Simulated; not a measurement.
# C2Cl2O4Pb2, PBE: a self-consistent calculation at fixed positions

Program: an electronic-structure code (development build), plane waves with its own PAW datasets. The cell is strained, with displaced atoms. It was generated, and needn't be a real material.

## Input

Lengths are in Å, energies in eV and positions fractional. Keys for the starting density, mixing and convergence are left out.

```yaml
crystal:
  lattice:
    - [2.925446, 2.880882, -0.009052]
    - [2.926846, -2.882298, 0.007987]
    - [0.84795, 0.027022, -9.227572]
  atoms:
    - { symbol: C, position: [0.629449, 0.36988, 0.502174] }
    - { symbol: C, position: [0.371044, 0.632019, 0.499816] }
    - { symbol: Cl, position: [0.267818, 0.27398, 0.880828] }
    - { symbol: Cl, position: [0.725897, 0.725982, 0.117522] }
    - { symbol: O, position: [0.789516, 0.32736, 0.612175] }
    - { symbol: O, position: [0.669033, 0.211562, 0.391356] }
    - { symbol: O, position: [0.207261, 0.673381, 0.389756] }
    - { symbol: O, position: [0.330397, 0.787869, 0.609745] }
    - { symbol: Pb, position: [0.772392, 0.773377, 0.776758] }
    - { symbol: Pb, position: [0.227427, 0.228039, 0.222721] }
kpoints:
  mp_grid: { grid: [5, 5, 2], shift: [0.0, 0.5, 0.0] }
magnetization:
  spin_polarized: false
scf:
  occupations: { method: fermi_dirac, width: 0.0504 }
  lower_state_search: "off"
hamiltonian:
  pseudopotentials: { kind: paw }
  xc: pbe
basis:
  ecutwfc: 420
```

## Result

- Free energy: -28745.2068 eV per cell, -2874.5207 eV per atom (its zero depends on the PAW datasets)
- Energy extrapolated to zero smearing: -28745.2068 eV per cell
- Valence electrons: 74
- k-points at the start of the run: 26
- Spin: not polarised

Electrons near each atom are the smooth valence density's integral over a sphere (radii in Å: C 1.06, Cl 1.28, O 0.95, Pb 1.40). The spheres may overlap, only waves up to 11 Å⁻¹ are summed, and the values aren't ionic charges.

| Atom | Electrons |
|---|---|
| C 1 | 5.74 |
| C 2 | 5.76 |
| Cl 3 | 6.21 |
| Cl 4 | 6.21 |
| O 5 | 5.97 |
| O 6 | 5.98 |
| O 7 | 5.96 |
| O 8 | 6.00 |
| Pb 9 | 11.79 |
| Pb 10 | 11.78 |

Long-wave Fourier components of the smooth valence density, as its integral over the cell times exp(-iG·r), in electrons:

| h k l | d, Å | Re | Im |
|---|---|---|---|
| 0 0 1 | 9.227 | -11.3 | 0.19 |
| 0 0 2 | 4.614 | -8.59 | -0.15 |
| 0 1 0 | 4.100 | -4.83 | 0.03 |
| 1 0 0 | 4.096 | -4.74 | 0.00 |
| 1 0 1 | 3.842 | -7.32 | 0.02 |
| 0 1 1 | 3.833 | -7.28 | -0.03 |
| 0 1 -1 | 3.666 | 16.3 | -0.06 |
| 1 0 -1 | 3.652 | 16.7 | -0.04 |
| 1 0 2 | 3.173 | -2.50 | 0.27 |
| 0 1 2 | 3.161 | -2.57 | 0.22 |
| 0 0 3 | 3.076 | -7.36 | -0.16 |
| 0 1 -2 | 2.977 | -7.82 | 0.03 |
| 1 0 -2 | 2.964 | -8.17 | -0.23 |
| 1 1 0 | 2.914 | -3.31 | -0.04 |

This state isn't known to be the ground state.
